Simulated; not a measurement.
# Bi2Er2, PBE: a self-consistent calculation at fixed positions

Program: an electronic-structure code (development build), plane waves with its own PAW datasets. The cell is a known structure type with other elements put in, at an estimated volume. It was generated, and needn't be a real material.

## Input

Lengths are in Å, energies in eV and positions fractional. Keys for the starting density, mixing and convergence are left out.

```yaml
crystal:
  lattice:
    - [4.44015473, 0.0, 0.0]
    - [2.22007737, -6.24668872, 0.0]
    - [0.0, 0.0, -5.06047081]
  atoms:
    - { symbol: Bi, position: [0.425, 0.15, 0.0] }
    - { symbol: Bi, position: [0.575, 0.85, 0.5] }
    - { symbol: Er, position: [0.165, 0.67, 0.0] }
    - { symbol: Er, position: [0.835, 0.33, 0.5] }
kpoints:
  mp_grid: { grid: [4, 3, 4], shift: [0.0, 0.5, 0.5] }
magnetization:
  spin_polarized: true
scf:
  occupations: { method: fermi_dirac }
hamiltonian:
  pseudopotentials: { kind: paw }
  xc: pbe
basis:
  ecutwfc: 420
```

## Result

- Free energy: -48969.6532 eV per cell, -12242.4133 eV per atom (its zero depends on the PAW datasets)
- Energy extrapolated to zero smearing: -48969.4713 eV per cell
- Valence electrons: 74
- k-points at the start of the run: 24 (the crystal's symmetry wasn't imposed)
- Spin: collinear
- Total spin moment of the cell: about 5.0 μB

Electrons near each atom are the smooth valence density's integral over a sphere (radii in Å: Bi 1.40, Er 1.40). The spheres may overlap, only waves up to 11 Å⁻¹ are summed, and the values aren't ionic charges. The spin moments are the program's own, from other spheres that don't overlap.

| Atom | Electrons | Spin moment, μB |
|---|---|---|
| Bi 1 | 12.89 | 0.00 |
| Bi 2 | 12.89 | 0.00 |
| Er 3 | 19.79 | 2.45 |
| Er 4 | 19.79 | 2.45 |

Long-wave Fourier components of the smooth valence density, as the integral over the cell of the density times exp(-iG·r), in electrons:

| h k l | d, Å | Re | Im |
|---|---|---|---|
| 0 1 0 | 6.247 | -3.85 | 0.00 |
| 1 1 0 | 4.184 | -1.32 | 0.00 |
| 1 0 0 | 4.184 | -1.32 | 0.00 |
| 0 1 1 | 3.932 | 0.00 | 12.9 |
| 0 1 -1 | 3.932 | 0.00 | 12.9 |
| 1 1 1 | 3.224 | 0.00 | 33.7 |
| 1 1 -1 | 3.224 | 0.00 | 33.7 |
| 1 0 1 | 3.224 | 0.00 | -33.7 |
| 1 0 -1 | 3.224 | 0.00 | -33.7 |
| 0 2 0 | 3.123 | -21.0 | 0.00 |
| 1 2 0 | 3.038 | -31.6 | 0.00 |
| 1 -1 0 | 3.038 | -31.6 | 0.00 |
| 0 2 1 | 2.658 | 0.00 | -35.5 |
| 0 2 -1 | 2.658 | 0.00 | -35.5 |

This state isn't known to be the ground state. An open f shell has many self-consistent states, and a run often ends in a higher one.
